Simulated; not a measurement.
# Li4Cd2Si2O8, r2SCAN: a self-consistent calculation at fixed positions

Program: an electronic-structure code (development build), plane waves with its own PAW datasets. The cell is a known structure type with other elements put in, at an estimated volume. It was generated, and needn't be a real material.

## Input

Lengths are in Å, energies in eV and positions fractional. Keys for the starting density, mixing and convergence are left out.

```yaml
crystal:
  lattice:
    - [6.568958, 0.0, 0.0]
    - [0.0, 5.599747, 0.0]
    - [0.0, 0.0, 5.202863]
  atoms:
    - { symbol: Li, position: [0.24615, 0.33081, 0.00692] }
    - { symbol: Li, position: [0.25385, 0.66919, 0.50692] }
    - { symbol: Li, position: [0.75385, 0.33081, 0.00692] }
    - { symbol: Li, position: [0.74615, 0.66919, 0.50692] }
    - { symbol: Cd, position: [0.5, 0.82806, 0.99801] }
    - { symbol: Cd, position: [0.0, 0.17194, 0.49801] }
    - { symbol: Si, position: [0.0, 0.83175, 0.00943] }
    - { symbol: Si, position: [0.5, 0.16825, 0.50943] }
    - { symbol: O, position: [0.21837, 0.68523, 0.89528] }
    - { symbol: O, position: [0.28163, 0.31477, 0.39528] }
    - { symbol: O, position: [0.78163, 0.68523, 0.89528] }
    - { symbol: O, position: [0.71837, 0.31477, 0.39528] }
    - { symbol: O, position: [0.0, 0.12537, 0.92156] }
    - { symbol: O, position: [0.5, 0.87463, 0.42156] }
    - { symbol: O, position: [0.5, 0.17326, 0.84733] }
    - { symbol: O, position: [0.0, 0.82674, 0.34733] }
kpoints:
  mp_grid: { grid: [3, 3, 4], shift: [0.5, 0.5, 0.0] }
magnetization:
  spin_polarized: false
scf:
  occupations: { method: fermi_dirac }
  lower_state_search: "off"
hamiltonian:
  pseudopotentials: { kind: paw }
  xc: r2scan
basis:
  ecutwfc: 500
```

## Result

- Free energy: -23199.1918 eV per cell, -1449.9495 eV per atom (its zero depends on the PAW datasets)
- Energy extrapolated to zero smearing: -23199.1918 eV per cell
- Valence electrons: 108
- k-points at the start of the run: 12
- Spin: not polarised

Electrons near each atom are the smooth valence density's integral over a sphere (radii in Å: Li 1.40, Cd 1.40, Si 1.40, O 0.95). The spheres may overlap, only waves up to 11 Å⁻¹ are summed, and the values aren't ionic charges.

| Atom | Electrons |
|---|---|
| Li 1 | 3.20 |
| Li 2 | 3.20 |
| Li 3 | 3.20 |
| Li 4 | 3.20 |
| Cd 5 | 18.98 |
| Cd 6 | 18.98 |
| Si 7 | 5.51 |
| Si 8 | 5.51 |
| O 9 | 5.78 |
| O 10 | 5.78 |
| O 11 | 5.78 |
| O 12 | 5.78 |
| O 13 | 5.79 |
| O 14 | 5.79 |
| O 15 | 5.79 |
| O 16 | 5.79 |

Long-wave Fourier components of the smooth valence density, as its integral over the cell times exp(-iG·r), in electrons:

| h k l | d, Å | Re | Im |
|---|---|---|---|
| 0 1 0 | 5.600 | 18.5 | 0.00 |
| 1 1 0 | 4.261 | 0.00 | -19.5 |
| 1 -1 0 | 4.261 | 0.00 | 19.5 |
| 1 0 1 | 4.079 | -21.4 | -1.72 |
| 1 0 -1 | 4.079 | -21.4 | 1.72 |
| 0 1 1 | 3.812 | -1.09 | 25.6 |
| 0 1 -1 | 3.812 | 1.09 | 25.6 |
| 1 1 1 | 3.297 | -10.2 | -1.65 |
| 1 1 -1 | 3.297 | -10.2 | 1.65 |
| 1 -1 1 | 3.297 | -10.2 | -1.65 |
| 1 -1 -1 | 3.297 | -10.2 | 1.65 |
| 2 0 0 | 3.284 | 24.2 | 0.00 |
| 2 1 0 | 2.833 | 33.2 | 0.00 |
| 2 -1 0 | 2.833 | 33.2 | 0.00 |

This state isn't known to be the ground state.
